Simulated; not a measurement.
# Bi2O2Te, r2SCANh: a self-consistent calculation at fixed positions

Program: an electronic-structure code (development build), plane waves with its own PAW datasets. The cell is a known structure type with other elements put in, then strained and with its atoms displaced. It was generated, and needn't be a real material.

## Input

Lengths are in Å, energies in eV and positions fractional. Keys for the starting density, mixing and convergence are left out.

```yaml
crystal:
  lattice:
    - [3.801531, -0.000332, -0.026102]
    - [-1.901053, 3.258945, 0.055434]
    - [-1.961467, 1.200056, 8.595098]
  atoms:
    - { symbol: Bi, position: [0.454629, 0.630062, 0.196383] }
    - { symbol: Bi, position: [0.636799, 0.2712, 0.84704] }
    - { symbol: O, position: [0.312721, 0.686376, 0.63932] }
    - { symbol: O, position: [0.720996, 0.260508, 0.377596] }
    - { symbol: Te, position: [0.009355, 0.938341, 0.034872] }
kpoints:
  mp_grid: { grid: [4, 4, 1], shift: [0, 0, 0] }
magnetization:
  spin_polarized: false
scf:
  occupations: { method: fermi_dirac, width: 0.0121 }
hamiltonian:
  pseudopotentials: { kind: paw }
  xc: r2scanh
basis:
  ecutwfc: 500
```

## Result

The hybrid ran on the mesh above. Its free energy and density were then corrected to a 6×6×2 mesh, by adding the change that an r2SCAN run showed between the two meshes.

- Free energy: -32937.5122 eV per cell, -6587.5024 eV per atom (its zero depends on the PAW datasets)
- Valence electrons: 58
- k-points at the start of the run: 10
- Spin: not polarised

Electrons near each atom are the smooth valence density's integral over a sphere (radii in Å: Bi 1.40, O 0.95, Te 1.40). The spheres may overlap, only waves up to 11 Å⁻¹ are summed, and the values aren't ionic charges.

| Atom | Electrons |
|---|---|
| Bi 1 | 13.13 |
| Bi 2 | 12.95 |
| O 3 | 5.26 |
| O 4 | 5.37 |
| Te 5 | 14.92 |

Long-wave Fourier components of the smooth valence density, as the integral over the cell of the density times exp(-iG·r), in electrons:

| h k l | d, Å | Re | Im |
|---|---|---|---|
| 0 0 1 | 8.565 | 18.5 | -4.41 |
| 0 0 2 | 4.282 | -1.56 | -1.73 |
| 1 -1 -1 | 3.267 | 4.09 | 2.91 |
| 1 0 0 | 3.257 | -6.29 | 3.77 |
| 0 1 0 | 3.221 | 0.28 | 1.17 |
| 1 0 -1 | 3.180 | 6.64 | 1.57 |
| 0 1 1 | 3.178 | 14.5 | 2.84 |
| 1 -1 0 | 3.162 | -0.60 | -0.92 |
| 1 -1 -2 | 2.954 | -5.13 | 4.19 |
| 1 0 1 | 2.925 | 4.38 | 1.69 |
| 0 1 -1 | 2.875 | 1.18 | 0.35 |
| 0 0 3 | 2.855 | 0.20 | -0.69 |
| 0 1 2 | 2.785 | 31.4 | 0.55 |
| 1 0 -2 | 2.765 | 29.6 | 3.12 |

This state isn't known to be the ground state.
